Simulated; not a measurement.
# Sn3KB4, r2SCAN: a self-consistent calculation at fixed positions

Program: an electronic-structure code (development build), plane waves with its own PAW datasets. The cell is a known structure type with other elements put in, then strained and with its atoms displaced. It was generated, and needn't be a real material.

## Input

Lengths are in Å, energies in eV and positions fractional. Keys for the starting density, mixing and convergence are left out.

```yaml
crystal:
  lattice:
    - [3.717297, 0.02534, 0.0487]
    - [0.068113, 9.756578, 0.145868]
    - [0.048373, 0.053904, 3.739179]
  atoms:
    - { symbol: Sn, position: [0.96997, 0.307737, 0.994393] }
    - { symbol: Sn, position: [0.031331, 0.683668, 0.002349] }
    - { symbol: K, position: [0.505071, 0.492415, 0.497377] }
    - { symbol: B, position: [0.509301, 0.210491, 0.476837] }
    - { symbol: B, position: [0.495633, 0.784773, 0.482957] }
    - { symbol: B, position: [0.976414, 0.101073, 0.468292] }
    - { symbol: B, position: [0.996445, 0.903874, 0.510101] }
    - { symbol: Sn, position: [0.524978, 0.003598, 0.99295] }
kpoints:
  mp_grid: { grid: [5, 2, 5], shift: [0.5, 0.0, 0.5] }
magnetization:
  spin_polarized: false
scf:
  occupations: { method: fermi_dirac }
  lower_state_search: "off"
hamiltonian:
  pseudopotentials: { kind: paw }
  xc: r2scan
basis:
  ecutwfc: 500
```

## Result

- Free energy: -20276.1849 eV per cell, -2534.5231 eV per atom (its zero depends on the PAW datasets)
- Energy extrapolated to zero smearing: -20276.1454 eV per cell
- Valence electrons: 63
- k-points at the start of the run: 26
- Spin: not polarised

Electrons near each atom are the smooth valence density's integral over a sphere (radii in Å: Sn 1.40, K 1.40, B 1.15). The spheres may overlap, only waves up to 11 Å⁻¹ are summed, and the values aren't ionic charges.

| Atom | Electrons |
|---|---|
| Sn 1 | 12.20 |
| Sn 2 | 12.15 |
| K 3 | 8.05 |
| B 4 | 2.45 |
| B 5 | 2.37 |
| B 6 | 2.57 |
| B 7 | 2.50 |
| Sn 8 | 12.14 |

Long-wave Fourier components of the smooth valence density, as its integral over the cell times exp(-iG·r), in electrons:

| h k l | d, Å | Re | Im |
|---|---|---|---|
| 0 1 0 | 9.753 | 0.60 | -1.01 |
| 0 2 0 | 4.876 | -0.39 | -0.84 |
| 0 0 1 | 3.737 | 15.6 | -0.16 |
| 1 0 0 | 3.716 | 3.24 | 1.96 |
| 0 1 1 | 3.524 | 4.55 | 0.06 |
| 1 1 0 | 3.488 | -4.69 | 1.84 |
| 1 -1 0 | 3.457 | -11.7 | 1.34 |
| 0 1 -1 | 3.456 | 4.27 | -0.27 |
| 0 3 0 | 3.251 | 16.7 | -0.08 |
| 0 2 1 | 3.009 | -7.51 | -0.97 |
| 1 2 0 | 2.975 | -22.7 | 0.71 |
| 1 -2 0 | 2.937 | -18.7 | 1.99 |
| 0 2 -1 | 2.925 | -6.13 | -1.73 |
| 1 0 1 | 2.670 | 11.6 | 0.75 |

This state isn't known to be the ground state.
